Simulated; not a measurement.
# Ni5Yb, a composed functional: a self-consistent calculation at fixed positions

Program: an electronic-structure code (development build), plane waves with its own PAW datasets. The cell matches entry 1538923 of the Crystallography Open Database, at 1.003 times its volume per atom.

## Input

Lengths are in Å, energies in eV and positions fractional. Keys for the starting density, mixing and convergence are left out.

```yaml
crystal:
  lattice:
    - [4.83022, 0.0, 0.0]
    - [-2.41511, 4.183095, 0.0]
    - [0.0, 0.0, 3.979477]
  atoms:
    - { symbol: Ni, position: [0.5, 0.0, 0.5] }
    - { symbol: Ni, position: [0.5, 0.5, 0.5] }
    - { symbol: Ni, position: [0.0, 0.5, 0.5] }
    - { symbol: Ni, position: [0.3333, 0.6667, 0.0] }
    - { symbol: Ni, position: [0.6666, 0.3333, 0.0] }
    - { symbol: Yb, position: [0.0, 0.0, 0.0] }
kpoints:
  mp_grid: { grid: [4, 4, 5], shift: [0.0, 0.0, 0.0] }
magnetization:
  spin_polarized: false
scf:
  occupations: { method: tetrahedron }
  lower_state_search: "off"
hamiltonian:
  pseudopotentials: { kind: paw }
  xc: { exchange: { b88: 0.28, pbe: 0.72 }, correlation: pbe }
basis:
  ecutwfc: 420
```

## Result

- Free energy: -43015.6918 eV per cell, -7169.2820 eV per atom (its zero depends on the PAW datasets)
- Valence electrons: 114
- k-points at the start of the run: 21
- Spin: not polarised

Electrons near each atom are the smooth valence density's integral over a sphere (radii in Å: Ni 1.38, Yb 1.40). The spheres may overlap, only waves up to 11 Å⁻¹ are summed, and the values aren't ionic charges.

| Atom | Electrons |
|---|---|
| Ni 1 | 17.93 |
| Ni 2 | 17.92 |
| Ni 3 | 17.92 |
| Ni 4 | 17.89 |
| Ni 5 | 17.89 |
| Yb 6 | 22.10 |

Long-wave Fourier components of the smooth valence density, as its integral over the cell times exp(-iG·r), in electrons:

| h k l | d, Å | Re | Im |
|---|---|---|---|
| 0 1 0 | 4.183 | -11.6 | 0.00 |
| 1 0 0 | 4.183 | -11.6 | 0.00 |
| 1 -1 0 | 4.183 | -11.6 | 0.00 |
| 0 0 1 | 3.979 | 3.76 | 0.00 |
| 0 1 1 | 2.883 | 16.0 | 0.00 |
| 0 1 -1 | 2.883 | 16.0 | 0.00 |
| 1 0 1 | 2.883 | 16.0 | 0.00 |
| 1 0 -1 | 2.883 | 16.0 | 0.00 |
| 1 -1 1 | 2.883 | 16.0 | 0.00 |
| 1 -1 -1 | 2.883 | 16.0 | 0.00 |
| 1 1 0 | 2.415 | 26.1 | 0.01 |
| 1 -2 0 | 2.415 | 26.1 | 0.01 |
| 2 -1 0 | 2.415 | 26.1 | 0.02 |
| 0 2 0 | 2.091 | 34.0 | 0.00 |

This state isn't known to be the ground state.
